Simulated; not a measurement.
# SiP, PBE: a self-consistent calculation at fixed positions

Program: an electronic-structure code (development build), plane waves with its own PAW datasets. The cell is a known structure type with other elements put in, then strained and with its atoms displaced. It was generated, and needn't be a real material.

## Input

Lengths are in Å, energies in eV and positions fractional. Keys for the starting density, mixing and convergence are left out.

```yaml
crystal:
  lattice:
    - [-0.024585, 2.600475, 2.486767]
    - [2.609358, 0.006603, 2.455579]
    - [2.671992, 2.631921, -0.056031]
  atoms:
    - { symbol: Si, position: [0.987103, 0.010468, 0.984445] }
    - { symbol: P, position: [0.263071, 0.262554, 0.223598] }
kpoints:
  mp_grid: { grid: [6, 6, 6], shift: [0.5, 0.0, 0.5] }
magnetization:
  spin_polarized: false
scf:
  occupations: { method: fermi_dirac }
  lower_state_search: "off"
hamiltonian:
  pseudopotentials: { kind: paw }
  xc: pbe
basis:
  ecutwfc: 420
```

## Result

- Free energy: -1390.9765 eV per cell, -695.4882 eV per atom (its zero depends on the PAW datasets)
- Energy extrapolated to zero smearing: -1390.9533 eV per cell
- Valence electrons: 9
- k-points at the start of the run: 108
- Spin: not polarised

Electrons near each atom are the smooth valence density's integral over a sphere (radii in Å: Si 1.40, P 1.39). The spheres may overlap, only waves up to 11 Å⁻¹ are summed, and the values aren't ionic charges.

| Atom | Electrons |
|---|---|
| Si 1 | 3.81 |
| P 2 | 5.00 |

Long-wave Fourier components of the smooth valence density, as its integral over the cell times exp(-iG·r), in electrons:

| h k l | d, Å | Re | Im |
|---|---|---|---|
| 0 0 1 | 3.044 | 1.40 | -1.71 |
| 1 0 0 | 2.996 | 0.89 | -1.68 |
| 1 1 1 | 2.955 | 0.99 | 1.84 |
| 0 1 0 | 2.947 | 0.86 | -1.77 |
| 0 1 1 | 2.652 | -0.61 | -0.10 |
| 1 0 1 | 2.613 | -0.61 | 0.01 |
| 1 1 0 | 2.498 | -0.54 | 0.20 |
| 1 1 2 | 1.874 | 0.15 | 0.03 |
| 1 0 -1 | 1.850 | 0.08 | -0.03 |
| 1 -1 0 | 1.848 | 0.06 | -0.01 |
| 2 1 1 | 1.797 | -0.05 | -0.02 |
| 1 2 1 | 1.788 | -0.04 | -0.01 |
| 0 1 2 | 1.611 | -0.18 | -0.20 |
| 1 -1 -1 | 1.595 | -0.26 | -0.19 |

This state isn't known to be the ground state.
